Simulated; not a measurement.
# N8C4Pb4, r2SCAN: a self-consistent calculation at fixed positions

Program: an electronic-structure code (development build), plane waves with its own PAW datasets. The cell matches entry 2310547 of the Crystallography Open Database, at 1.024 times its volume per atom.

## Input

Lengths are in Å, energies in eV and positions fractional. Keys for the starting density, mixing and convergence are left out.

```yaml
crystal:
  lattice:
    - [5.596444, 0.0, 0.0]
    - [0.0, 11.823785, 0.0]
    - [0.0, 0.0, 3.897253]
  atoms:
    - { symbol: "N", position: [0.43, 0.144, 0.475] }
    - { symbol: "N", position: [0.57, 0.856, 0.975] }
    - { symbol: "N", position: [0.07, 0.644, 0.975] }
    - { symbol: "N", position: [0.93, 0.356, 0.475] }
    - { symbol: C, position: [0.62, 0.102, 0.46] }
    - { symbol: C, position: [0.38, 0.898, 0.96] }
    - { symbol: C, position: [0.88, 0.602, 0.96] }
    - { symbol: C, position: [0.12, 0.398, 0.46] }
    - { symbol: Pb, position: [0.1071, 0.1359, 0.0] }
    - { symbol: Pb, position: [0.8929, 0.8641, 0.5] }
    - { symbol: Pb, position: [0.3929, 0.6359, 0.5] }
    - { symbol: Pb, position: [0.6071, 0.3641, 0.0] }
    - { symbol: "N", position: [0.826, 0.059, 0.45] }
    - { symbol: "N", position: [0.174, 0.941, 0.95] }
    - { symbol: "N", position: [0.674, 0.559, 0.95] }
    - { symbol: "N", position: [0.326, 0.441, 0.45] }
kpoints:
  mp_grid: { grid: [3, 2, 5], shift: [0.5, 0.0, 0.5] }
magnetization:
  spin_polarized: false
scf:
  occupations: { method: fermi_dirac, width: 0.0529 }
  lower_state_search: "off"
hamiltonian:
  pseudopotentials: { kind: paw }
  xc: r2scan
basis:
  ecutwfc: 500
```

## Result

- Free energy: -51767.3298 eV per cell, -3235.4581 eV per atom (its zero depends on the PAW datasets)
- Energy extrapolated to zero smearing: -51767.3298 eV per cell
- Valence electrons: 112
- k-points at the start of the run: 12
- Spin: not polarised

Electrons near each atom are the smooth valence density's integral over a sphere (radii in Å: N 1.02, C 1.06, Pb 1.40). The spheres may overlap, only waves up to 11 Å⁻¹ are summed, and the values aren't ionic charges.

| Atom | Electrons |
|---|---|
| N 1 | 5.39 |
| N 2 | 5.39 |
| N 3 | 5.39 |
| N 4 | 5.39 |
| C 5 | 5.32 |
| C 6 | 5.32 |
| C 7 | 5.32 |
| C 8 | 5.32 |
| Pb 9 | 11.83 |
| Pb 10 | 11.83 |
| Pb 11 | 11.83 |
| Pb 12 | 11.83 |
| N 13 | 5.29 |
| N 14 | 5.29 |
| N 15 | 5.29 |
| N 16 | 5.29 |

Long-wave Fourier components of the smooth valence density, as its integral over the cell times exp(-iG·r), in electrons:

| h k l | d, Å | Re | Im |
|---|---|---|---|
| 0 2 0 | 5.912 | 6.67 | 0.00 |
| 1 1 0 | 5.058 | 12.5 | 0.00 |
| 1 -1 0 | 5.058 | 12.5 | 0.00 |
| 1 2 0 | 4.064 | -13.2 | 0.00 |
| 1 -2 0 | 4.064 | 13.2 | 0.00 |
| 0 1 1 | 3.701 | -5.20 | -3.06 |
| 0 1 -1 | 3.701 | 5.20 | -3.06 |
| 1 3 0 | 3.222 | -3.64 | 0.00 |
| 1 -3 0 | 3.222 | -3.64 | 0.00 |
| 1 1 1 | 3.087 | 4.30 | -24.6 |
| 1 1 -1 | 3.087 | -4.30 | -24.6 |
| 1 -1 1 | 3.087 | 4.30 | -24.6 |
| 1 -1 -1 | 3.087 | -4.30 | -24.6 |
| 0 4 0 | 2.956 | -46.0 | 0.00 |

This state isn't known to be the ground state.
